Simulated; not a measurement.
# AsSb3Pr2Ir2, PBE: a self-consistent calculation at fixed positions

Program: an electronic-structure code (development build), plane waves with its own PAW datasets. The cell is a crystal's, with a point defect. It was generated, and needn't be a real material.

## Input

Lengths are in Å, energies in eV and positions fractional. Keys for the starting density, mixing and convergence are left out.

```yaml
crystal:
  lattice:
    - [4.324966, -0.069916, 0.016327]
    - [-0.069916, 4.505033, -0.025556]
    - [0.035815, -0.056059, 9.855398]
  atoms:
    - { symbol: As, position: [0.791428, 0.23529, 0.508606] }
    - { symbol: Sb, position: [0.242542, 0.707203, 0.522791] }
    - { symbol: Sb, position: [0.269268, 0.304706, 0.659597] }
    - { symbol: Sb, position: [0.702131, 0.75269, 0.349549] }
    - { symbol: Pr, position: [0.288507, 0.21266, 0.256468] }
    - { symbol: Pr, position: [0.708125, 0.711874, 0.767504] }
    - { symbol: Ir, position: [0.763771, 0.279162, 0.024413] }
    - { symbol: Ir, position: [0.296384, 0.751036, 0.99904] }
kpoints:
  mp_grid: { grid: [4, 4, 2], shift: [0.5, 0.5, 0.5] }
magnetization:
  spin_polarized: false
scf:
  occupations: { method: fermi_dirac }
  lower_state_search: "off"
hamiltonian:
  pseudopotentials: { kind: paw }
  xc: pbe
basis:
  ecutwfc: 420
```

## Result

- Free energy: -62042.1580 eV per cell, -7755.2697 eV per atom (its zero depends on the PAW datasets)
- Energy extrapolated to zero smearing: -62041.7414 eV per cell
- Valence electrons: 120
- k-points at the start of the run: 16
- Spin: not polarised

Electrons near each atom are the smooth valence density's integral over a sphere (radii in Å: As 1.40, Sb 1.40, Pr 1.40, Ir 1.40). The spheres may overlap, only waves up to 11 Å⁻¹ are summed, and the values aren't ionic charges.

| Atom | Electrons |
|---|---|
| As 1 | 14.29 |
| Sb 2 | 13.67 |
| Sb 3 | 13.63 |
| Sb 4 | 13.34 |
| Pr 5 | 10.46 |
| Pr 6 | 10.52 |
| Ir 7 | 15.51 |
| Ir 8 | 15.53 |

Long-wave Fourier components of the smooth valence density, as its integral over the cell times exp(-iG·r), in electrons:

| h k l | d, Å | Re | Im |
|---|---|---|---|
| 0 0 1 | 9.855 | -11.2 | 0.81 |
| 0 0 2 | 4.927 | 24.2 | -5.51 |
| 0 1 0 | 4.503 | -8.02 | -0.25 |
| 1 0 0 | 4.323 | -7.96 | 0.49 |
| 0 1 -1 | 4.113 | 1.89 | 9.04 |
| 0 1 1 | 4.079 | 0.58 | -5.07 |
| 1 0 1 | 3.970 | 1.83 | 1.91 |
| 1 0 -1 | 3.949 | -9.03 | -0.87 |
| 0 1 -2 | 3.343 | 18.2 | -4.27 |
| 0 1 2 | 3.306 | -21.9 | 4.02 |
| 0 0 3 | 3.285 | 18.6 | -0.15 |
| 1 0 2 | 3.261 | -10.6 | -0.57 |
| 1 0 -2 | 3.238 | 21.4 | 5.11 |
| 1 -1 0 | 3.169 | -9.97 | 9.90 |

This state isn't known to be the ground state.
